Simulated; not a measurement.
# F4Ti2Rb2, PBEsol with spin-orbit coupling: a self-consistent calculation at fixed positions

Program: an electronic-structure code (development build), plane waves with its own PAW datasets. The cell is a known structure type with other elements put in, at an estimated volume. It was generated, and needn't be a real material.

## Input

Lengths are in Å, energies in eV and positions fractional. Keys for the starting density, mixing and convergence are left out.

```yaml
crystal:
  lattice:
    - [0.0, 4.10359477, 4.10359477]
    - [4.10359477, 0.0, 4.10359477]
    - [4.10359477, 4.10359477, 0.0]
  atoms:
    - { symbol: F, position: [0.125, 0.125, 0.125] }
    - { symbol: F, position: [0.625, 0.125, 0.125] }
    - { symbol: F, position: [0.125, 0.125, 0.625] }
    - { symbol: F, position: [0.125, 0.625, 0.125] }
    - { symbol: Ti, position: [0.0, 0.0, 0.0], spin: 1, spin_axis: [0.0, 0.70711, 0.70711] }
    - { symbol: Ti, position: [0.25, 0.25, 0.25], spin: 1, spin_axis: [0.0, 0.70711, 0.70711] }
    - { symbol: Rb, position: [0.5, 0.5, 0.5] }
    - { symbol: Rb, position: [0.75, 0.75, 0.75] }
kpoints:
  mp_grid: { grid: [4, 4, 4], shift: [0.0, 0.0, 0.0] }
magnetization:
  noncollinear: true
  spin_orbit: true
scf:
  occupations: { method: fermi_dirac, width: 0.0408 }
hamiltonian:
  pseudopotentials: { kind: paw_fr }
  xc: pbesol
basis:
  ecutwfc: 420
```

## Result

- Free energy: -14581.8598 eV per cell, -1822.7325 eV per atom (its zero depends on the PAW datasets)
- Energy extrapolated to zero smearing: -14581.8408 eV per cell
- Valence electrons: 70
- k-points at the start of the run: 18
- Spin: spinor wavefunctions
- Total spin moment of the cell: about (0.0, 3.0, 3.0) μB

Electrons near each atom are the smooth valence density's integral over a sphere (radii in Å: F 0.96, Ti 1.40, Rb 1.40). The spheres may overlap, only waves up to 11 Å⁻¹ are summed, and the values aren't ionic charges. The spin moments are the program's own, under a smooth weight round each atom that overlaps its neighbours', so an atom can show some of a neighbour's spin and they needn't add up to the total.

| Atom | Electrons | Spin moment (x, y, z), μB |
|---|---|---|
| F 1 | 6.87 | 0.00, 0.26, 0.26 |
| F 2 | 6.87 | 0.00, 0.26, 0.26 |
| F 3 | 6.87 | 0.00, 0.26, 0.26 |
| F 4 | 6.87 | 0.00, 0.26, 0.26 |
| Ti 5 | 13.07 | 0.00, 0.95, 0.95 |
| Ti 6 | 13.07 | 0.00, 0.95, 0.95 |
| Rb 7 | 7.52 | 0.00, 0.04, 0.04 |
| Rb 8 | 7.52 | 0.00, 0.04, 0.04 |

Long-wave Fourier components of the smooth valence density, as its integral over the cell times exp(-iG·r), in electrons:

| h k l | d, Å | Re | Im |
|---|---|---|---|
| 0 0 1 | 4.738 | 12.2 | -12.2 |
| 0 1 0 | 4.738 | 12.2 | -12.2 |
| 1 0 0 | 4.738 | 12.2 | -12.2 |
| 1 1 1 | 4.738 | 12.2 | 12.2 |
| 0 1 -1 | 2.902 | 22.3 | 0.00 |
| 1 0 -1 | 2.902 | 22.3 | 0.00 |
| 1 1 2 | 2.902 | 22.3 | 0.00 |
| 1 2 1 | 2.902 | 22.3 | 0.00 |
| 1 -1 0 | 2.902 | 22.3 | 0.00 |
| 2 1 1 | 2.902 | 22.3 | 0.00 |
| 0 1 2 | 2.475 | -3.57 | -3.57 |
| 0 2 1 | 2.475 | -3.57 | -3.57 |
| 1 0 2 | 2.475 | -3.57 | -3.57 |
| 1 1 -1 | 2.475 | -3.57 | 3.57 |

This state isn't known to be the ground state.
